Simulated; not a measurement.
# V2Cl2O2, PBE0: a self-consistent calculation at fixed positions

Program: an electronic-structure code (development build), plane waves with its own PAW datasets. The cell is strained, with displaced atoms. It was generated, and needn't be a real material.

## Input

Lengths are in Å, energies in eV and positions fractional. Keys for the starting density, mixing and convergence are left out.

```yaml
crystal:
  lattice:
    - [3.844506, -0.008182, 0.004948]
    - [-0.007143, 3.358901, 0.000121]
    - [0.010355, 0.000289, 8.05692]
  atoms:
    - { symbol: V, position: [0.949389, 0.504153, 0.076709], spin: 2.0 }
    - { symbol: V, position: [0.47053, 0.01897, 0.862254], spin: 2.0 }
    - { symbol: Cl, position: [0.015858, 0.02405, 0.321667] }
    - { symbol: Cl, position: [0.451351, 0.525638, 0.667174] }
    - { symbol: O, position: [0.013404, 0.999227, 0.934087] }
    - { symbol: O, position: [0.496463, 0.45545, 0.037096] }
kpoints:
  mp_grid: { grid: [5, 5, 3], shift: [0, 0, 0] }
magnetization:
  spin_polarized: true
scf:
  occupations: { method: fermi_dirac }
hamiltonian:
  pseudopotentials: { kind: paw }
  xc: pbe0
basis:
  ecutwfc: 420
```

## Result

- Free energy: -9125.3611 eV per cell, -1520.8935 eV per atom (its zero depends on the PAW datasets)
- Energy extrapolated to zero smearing: -9125.3611 eV per cell
- Valence electrons: 52
- k-points at the start of the run: 38
- Spin: collinear
- Total spin moment of the cell: about 4.0 μB

Electrons near each atom are the smooth valence density's integral over a sphere (radii in Å: V 1.40, Cl 1.28, O 0.95). The spheres may overlap, only waves up to 11 Å⁻¹ are summed, and the values aren't ionic charges. The spin moments are the program's own, from other spheres that don't overlap.

| Atom | Electrons | Spin moment, μB |
|---|---|---|
| V 1 | 12.61 | 1.41 |
| V 2 | 12.56 | 1.47 |
| Cl 3 | 6.20 | -0.01 |
| Cl 4 | 6.33 | 0.00 |
| O 5 | 5.82 | -0.01 |
| O 6 | 5.82 | 0.01 |

Long-wave Fourier components of the smooth valence density, as its integral over the cell times exp(-iG·r), in electrons:

| h k l | d, Å | Re | Im |
|---|---|---|---|
| 0 0 1 | 8.057 | 23.2 | 4.22 |
| 0 0 2 | 4.028 | 6.63 | 2.86 |
| 1 0 0 | 3.845 | -0.15 | -1.17 |
| 1 0 1 | 3.473 | 5.13 | -13.1 |
| 1 0 -1 | 3.466 | -1.77 | 16.5 |
| 0 1 0 | 3.359 | 0.12 | -2.10 |
| 0 1 1 | 3.100 | -2.38 | 4.81 |
| 0 1 -1 | 3.100 | -1.46 | -8.28 |
| 1 0 2 | 2.785 | 7.27 | -1.66 |
| 1 0 -2 | 2.778 | 1.05 | 5.72 |
| 0 0 3 | 2.686 | 4.84 | -1.74 |
| 0 1 2 | 2.580 | -5.16 | 21.5 |
| 0 1 -2 | 2.580 | -7.59 | -23.0 |
| 1 -1 0 | 2.535 | -0.89 | -4.73 |

This state isn't known to be the ground state. A hybrid can settle in a wrong state on a partly filled d or f shell, so these values are doubtful.
